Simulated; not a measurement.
# CrF6Mg, r2SCAN +U: a self-consistent calculation at fixed positions

Program: an electronic-structure code (development build), plane waves with its own PAW datasets. The cell is strained, with displaced atoms. It was generated, and needn't be a real material.

## Input

Lengths are in Å, energies in eV and positions fractional. Keys for the starting density, mixing and convergence are left out.

```yaml
crystal:
  lattice:
    - [5.148176, -0.017484, 0.022019]
    - [-2.58923, 4.361302, 0.020762]
    - [0.029043, -2.870133, 4.444849]
  atoms:
    - { symbol: Cr, position: [0.003878, 0.045917, 0.003692] }
    - { symbol: F, position: [0.230631, 0.894681, 0.761353] }
    - { symbol: F, position: [0.87574, 0.088655, 0.7362] }
    - { symbol: F, position: [0.647581, 0.504289, 0.755807] }
    - { symbol: F, position: [0.741558, 0.073779, 0.26556] }
    - { symbol: F, position: [0.144777, 0.919874, 0.226589] }
    - { symbol: F, position: [0.329818, 0.462694, 0.221436] }
    - { symbol: Mg, position: [0.473553, 0.008548, 0.511388] }
kpoints:
  mp_grid: { grid: [4, 5, 4], shift: [0.0, 0.5, 0.0] }
magnetization:
  spin_polarized: true
scf:
  occupations: { method: fermi_dirac }
hamiltonian:
  pseudopotentials: { kind: paw }
  xc: r2scan
  hubbard:
    projectors: all-electron-ortho-atomic
    sites: [{ species: Cr, l: d, u_eff: 3.3 }]
    double_counting: amf
basis:
  ecutwfc: 500
```

## Result

- Free energy: -10175.4868 eV per cell, -1271.9359 eV per atom (its zero depends on the PAW datasets)
- Energy extrapolated to zero smearing: -10175.4868 eV per cell
- Valence electrons: 66
- k-points at the start of the run: 42
- Spin: collinear
- Total spin moment of the cell: about 2.0 μB

Electrons near each atom are the smooth valence density's integral over a sphere (radii in Å: Cr 1.40, F 0.96, Mg 1.40). The spheres may overlap, only waves up to 11 Å⁻¹ are summed, and the values aren't ionic charges. The spin moments are the program's own, from other spheres that don't overlap.

| Atom | Electrons | Spin moment, μB |
|---|---|---|
| Cr 1 | 15.28 | 1.35 |
| F 2 | 6.78 | 0.05 |
| F 3 | 6.78 | 0.05 |
| F 4 | 6.76 | 0.01 |
| F 5 | 6.77 | 0.06 |
| F 6 | 6.77 | 0.02 |
| F 7 | 6.82 | 0.05 |
| Mg 8 | 10.01 | 0.00 |

Eigenvalues of the Hubbard occupation matrices (spin up; spin down):

- Cr 1 3d: 0.22 0.26 0.33 0.96 0.96; 0.15 0.15 0.23 0.30 0.32

Long-wave Fourier components of the smooth valence density, as its integral over the cell times exp(-iG·r), in electrons:

| h k l | d, Å | Re | Im |
|---|---|---|---|
| 0 0 1 | 4.466 | 4.48 | 0.53 |
| 1 -1 0 | 4.218 | 6.75 | 0.59 |
| 1 0 0 | 4.214 | 4.80 | -2.50 |
| 0 1 -1 | 4.122 | 3.18 | -0.65 |
| 1 -1 1 | 3.704 | 26.1 | 2.06 |
| 0 1 0 | 3.674 | 25.9 | -3.79 |
| 1 0 -1 | 3.663 | 23.8 | -1.87 |
| 1 0 1 | 2.688 | 8.85 | -1.52 |
| 1 -1 -1 | 2.675 | 8.60 | 2.87 |
| 0 1 -2 | 2.636 | 7.56 | -1.82 |
| 2 -1 0 | 2.574 | 2.14 | 4.52 |
| 1 -2 1 | 2.535 | 1.26 | 4.04 |
| 1 1 -1 | 2.520 | 1.10 | -4.93 |
| 0 1 1 | 2.296 | -1.37 | -1.60 |

This state isn't known to be the ground state.
